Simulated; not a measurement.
# Fe2HoSi2, PBE: a self-consistent calculation at fixed positions

Program: an electronic-structure code (development build), plane waves with its own PAW datasets. The cell is a known structure type with other elements put in, then strained and with its atoms displaced. It was generated, and needn't be a real material.

## Input

Lengths are in Å, energies in eV and positions fractional. Keys for the starting density, mixing and convergence are left out.

```yaml
crystal:
  lattice:
    - [-0.00259, 3.916022, -0.128667]
    - [3.958394, -0.00259, 0.01946]
    - [1.954363, 2.112355, -4.786934]
  atoms:
    - { symbol: Fe, position: [0.797743, 0.251186, 0.488954] }
    - { symbol: Fe, position: [0.267678, 0.788655, 0.47208] }
    - { symbol: Ho, position: [0.007553, 0.020135, 0.016286] }
    - { symbol: Si, position: [0.443274, 0.468083, 0.200112] }
    - { symbol: Si, position: [0.629839, 0.592138, 0.76364] }
kpoints:
  mp_grid: { grid: [5, 5, 4], shift: [0.0, 0.5, 0.5] }
magnetization:
  spin_polarized: false
scf:
  occupations: { method: fermi_dirac }
  lower_state_search: "off"
hamiltonian:
  pseudopotentials: { kind: paw }
  xc: pbe
basis:
  ecutwfc: 420
```

## Result

- Free energy: -21551.1869 eV per cell, -4310.2374 eV per atom (its zero depends on the PAW datasets)
- Energy extrapolated to zero smearing: -21550.7950 eV per cell
- Valence electrons: 61
- k-points at the start of the run: 50
- Spin: not polarised

Electrons near each atom are the smooth valence density's integral over a sphere (radii in Å: Fe 1.40, Ho 1.40, Si 1.40). The spheres may overlap, only waves up to 11 Å⁻¹ are summed, and the values aren't ionic charges.

| Atom | Electrons |
|---|---|
| Fe 1 | 15.98 |
| Fe 2 | 16.03 |
| Ho 3 | 19.11 |
| Si 4 | 4.09 |
| Si 5 | 3.98 |

Long-wave Fourier components of the smooth valence density, as its integral over the cell times exp(-iG·r), in electrons:

| h k l | d, Å | Re | Im |
|---|---|---|---|
| 0 0 1 | 4.724 | -9.43 | -5.04 |
| 1 0 1 | 3.700 | 8.99 | -1.69 |
| 0 1 0 | 3.664 | 15.0 | -1.70 |
| 0 1 1 | 3.638 | 11.4 | -3.32 |
| 1 0 0 | 3.532 | 14.7 | -0.57 |
| 1 -1 0 | 2.783 | -6.81 | 2.68 |
| 1 1 1 | 2.780 | -7.53 | 0.51 |
| 1 0 2 | 2.535 | 16.3 | -2.81 |
| 0 1 -1 | 2.477 | 8.48 | 0.50 |
| 1 -1 1 | 2.456 | 31.3 | 0.58 |
| 0 1 2 | 2.453 | 11.8 | -3.71 |
| 1 1 2 | 2.439 | 30.3 | -5.89 |
| 1 0 -1 | 2.378 | 10.7 | 0.78 |
| 0 0 2 | 2.362 | 28.9 | 2.24 |

This state isn't known to be the ground state.
